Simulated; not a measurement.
# Cl4Os, r2SCAN: a self-consistent calculation at fixed positions

Program: an electronic-structure code (development build), plane waves with its own PAW datasets. The cell matches entry 4343760 of the Crystallography Open Database, at 0.986 times its volume per atom.

## Input

Lengths are in Å, energies in eV and positions fractional. Keys for the starting density, mixing and convergence are left out.

```yaml
crystal:
  lattice:
    - [3.9461, 4.143679, 0.0]
    - [3.9461, -4.143679, 0.0]
    - [0.0, 0.0, -3.543478]
  atoms:
    - { symbol: Cl, position: [0.1894, 0.8106, 0.5] }
    - { symbol: Cl, position: [0.8106, 0.1894, 0.5] }
    - { symbol: Os, position: [0.0, 0.0, 0.0] }
    - { symbol: Cl, position: [0.2852, 0.2852, 0.0] }
    - { symbol: Cl, position: [0.7148, 0.7148, 0.0] }
kpoints:
  mp_grid: { grid: [3, 3, 5], shift: [0.5, 0.5, 0.0] }
magnetization:
  spin_polarized: false
scf:
  occupations: { method: fermi_dirac }
  lower_state_search: "off"
hamiltonian:
  pseudopotentials: { kind: paw }
  xc: r2scan
basis:
  ecutwfc: 500
```

## Result

- Free energy: -15734.3933 eV per cell, -3146.8787 eV per atom (its zero depends on the PAW datasets)
- Energy extrapolated to zero smearing: -15734.2997 eV per cell
- Valence electrons: 44
- k-points at the start of the run: 12
- Spin: not polarised

Electrons near each atom are the smooth valence density's integral over a sphere (radii in Å: Cl 1.28, Os 1.40). The spheres may overlap, only waves up to 11 Å⁻¹ are summed, and the values aren't ionic charges.

| Atom | Electrons |
|---|---|
| Cl 1 | 6.30 |
| Cl 2 | 6.30 |
| Os 3 | 14.97 |
| Cl 4 | 6.25 |
| Cl 5 | 6.25 |

Long-wave Fourier components of the smooth valence density, as its integral over the cell times exp(-iG·r), in electrons:

| h k l | d, Å | Re | Im |
|---|---|---|---|
| 0 1 0 | 5.715 | 15.0 | 0.00 |
| 1 0 0 | 5.715 | 15.0 | 0.00 |
| 1 -1 0 | 4.144 | 14.2 | 0.00 |
| 1 1 0 | 3.946 | 11.8 | 0.00 |
| 0 0 1 | 3.543 | 10.3 | 0.00 |
| 0 1 1 | 3.012 | 4.94 | 0.00 |
| 0 1 -1 | 3.012 | 4.94 | 0.00 |
| 1 0 1 | 3.012 | 4.94 | 0.00 |
| 1 0 -1 | 3.012 | 4.94 | 0.00 |
| 0 2 0 | 2.858 | -1.86 | 0.00 |
| 2 0 0 | 2.858 | -1.86 | 0.00 |
| 1 -1 1 | 2.693 | 18.0 | 0.00 |
| 1 -1 -1 | 2.693 | 18.0 | 0.00 |
| 1 1 1 | 2.636 | -2.94 | 0.00 |

This state isn't known to be the ground state.
